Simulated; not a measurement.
# Ge4Ni4Pr2, PBE: a self-consistent calculation at fixed positions

Program: an electronic-structure code (development build), plane waves with its own PAW datasets. The cell matches entry 1526936 of the Crystallography Open Database, at 0.968 times its volume per atom.

## Input

Lengths are in Å, energies in eV and positions fractional. Keys for the starting density, mixing and convergence are left out.

```yaml
crystal:
  lattice:
    - [-2.04269964, 2.04269964, 4.86192189]
    - [4.08539927, -4.08539927, 9.72384379]
    - [2.04269964, 2.04269964, -4.86192189]
  atoms:
    - { symbol: Ge, position: [0.369, 0.1845, 0.0] }
    - { symbol: Ge, position: [0.369, 0.6845, 0.0] }
    - { symbol: Ge, position: [0.631, 0.3155, 0.0] }
    - { symbol: Ge, position: [0.631, 0.8155, 0.0] }
    - { symbol: Ni, position: [0.25, 0.375, 0.5] }
    - { symbol: Ni, position: [0.25, 0.875, 0.5] }
    - { symbol: Ni, position: [0.75, 0.125, 0.5] }
    - { symbol: Ni, position: [0.75, 0.625, 0.5] }
    - { symbol: Pr, position: [0.0, 0.0, 0.0] }
    - { symbol: Pr, position: [0.0, 0.5, 0.0] }
kpoints:
  mp_grid: { grid: [5, 3, 6], shift: [0.0, 0.5, 0.0] }
magnetization:
  spin_polarized: true
scf:
  occupations: { method: fermi_dirac, width: 0.12 }
hamiltonian:
  pseudopotentials: { kind: paw }
  xc: pbe
basis:
  ecutwfc: 420
```

## Result

- Free energy: -54414.7530 eV per cell, -5441.4753 eV per atom (its zero depends on the PAW datasets)
- Energy extrapolated to zero smearing: -54414.3763 eV per cell
- Valence electrons: 154
- k-points at the start of the run: 46 (the crystal's symmetry wasn't imposed)
- Spin: collinear
- Total spin moment of the cell: about 0.0 μB

Electrons near each atom are the smooth valence density's integral over a sphere (radii in Å: Ge 1.40, Ni 1.38, Pr 1.40). The spheres may overlap, only waves up to 11 Å⁻¹ are summed, and the values aren't ionic charges. The spin moments are the program's own, from other spheres that don't overlap.

| Atom | Electrons | Spin moment, μB |
|---|---|---|
| Ge 1 | 13.29 | 0.00 |
| Ge 2 | 13.29 | 0.00 |
| Ge 3 | 13.29 | 0.00 |
| Ge 4 | 13.29 | 0.00 |
| Ni 5 | 17.82 | -0.03 |
| Ni 6 | 17.82 | 0.03 |
| Ni 7 | 17.82 | 0.03 |
| Ni 8 | 17.82 | -0.03 |
| Pr 9 | 10.57 | -1.98 |
| Pr 10 | 10.57 | 1.98 |

Long-wave Fourier components of the smooth valence density, as its integral over the cell times exp(-iG·r), in electrons:

| h k l | d, Å | Re | Im |
|---|---|---|---|
| 1 2 -1 | 4.862 | -49.6 | 0.00 |
| 1 0 0 | 3.767 | -14.8 | 0.00 |
| 0 2 -1 | 3.767 | -14.8 | 0.00 |
| 0 2 0 | 3.767 | -14.8 | 0.00 |
| 1 0 -1 | 3.767 | -14.8 | 0.00 |
| 0 0 1 | 2.889 | -5.21 | 0.00 |
| 1 -2 0 | 2.889 | -5.21 | 0.00 |
| 2 2 -1 | 2.539 | 35.8 | 0.00 |
| 1 4 -1 | 2.539 | 35.8 | 0.00 |
| 1 4 -2 | 2.539 | 35.8 | 0.00 |
| 2 2 -2 | 2.539 | 35.8 | 0.00 |
| 1 2 0 | 2.483 | 54.6 | 0.00 |
| 1 2 -2 | 2.483 | 54.6 | 0.00 |
| 0 4 -1 | 2.483 | 54.6 | 0.00 |

This state isn't known to be the ground state. An open f shell has many self-consistent states, and a run often ends in a higher one.
